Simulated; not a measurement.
# Zr2Cu, PBE: a self-consistent calculation at fixed positions

Program: an electronic-structure code (development build), plane waves with its own PAW datasets. The cell is a known structure type with other elements put in, at an estimated volume. It was generated, and needn't be a real material.

## Input

Lengths are in Å, energies in eV and positions fractional. Keys for the starting density, mixing and convergence are left out.

```yaml
crystal:
  lattice:
    - [0.0, 3.092073, 0.0]
    - [3.092073, 0.0, 0.0]
    - [1.546037, 1.546037, -5.716536]
  atoms:
    - { symbol: Zr, position: [0.33, 0.33, 0.34] }
    - { symbol: Zr, position: [0.67, 0.67, 0.66] }
    - { symbol: Cu, position: [0.0, 0.0, 0.0] }
kpoints:
  mp_grid: { grid: [6, 6, 3], shift: [0.0, 0.0, 0.0] }
magnetization:
  spin_polarized: false
scf:
  occupations: { method: fermi_dirac }
  lower_state_search: "off"
hamiltonian:
  pseudopotentials: { kind: paw }
  xc: pbe
basis:
  ecutwfc: 420
```

## Result

- Free energy: -14992.6238 eV per cell, -4997.5413 eV per atom (its zero depends on the PAW datasets)
- Energy extrapolated to zero smearing: -14992.5992 eV per cell
- Valence electrons: 43
- k-points at the start of the run: 34
- Spin: not polarised

Electrons near each atom are the smooth valence density's integral over a sphere (radii in Å: Zr 1.40, Cu 1.40). The spheres may overlap, only waves up to 11 Å⁻¹ are summed, and the values aren't ionic charges.

| Atom | Electrons |
|---|---|
| Zr 1 | 10.26 |
| Zr 2 | 10.26 |
| Cu 3 | 18.52 |

Long-wave Fourier components of the smooth valence density, as its integral over the cell times exp(-iG·r), in electrons:

| h k l | d, Å | Re | Im |
|---|---|---|---|
| 0 0 1 | 5.716 | 7.11 | 0.00 |
| 0 1 0 | 2.985 | 8.89 | 0.00 |
| 0 1 1 | 2.985 | 8.89 | 0.00 |
| 1 0 0 | 2.985 | 8.89 | 0.00 |
| 1 0 1 | 2.985 | 8.89 | 0.00 |
| 0 0 2 | 2.858 | 9.61 | 0.00 |
| 0 1 2 | 2.401 | 21.6 | 0.00 |
| 0 1 -1 | 2.401 | 21.6 | 0.00 |
| 1 0 2 | 2.401 | 21.6 | 0.00 |
| 1 0 -1 | 2.401 | 21.6 | 0.00 |
| 1 -1 0 | 2.186 | 19.6 | 0.00 |
| 1 1 1 | 2.186 | 19.6 | 0.00 |
| 1 1 0 | 2.042 | 8.06 | 0.00 |
| 1 1 2 | 2.042 | 8.05 | 0.00 |

This state isn't known to be the ground state.
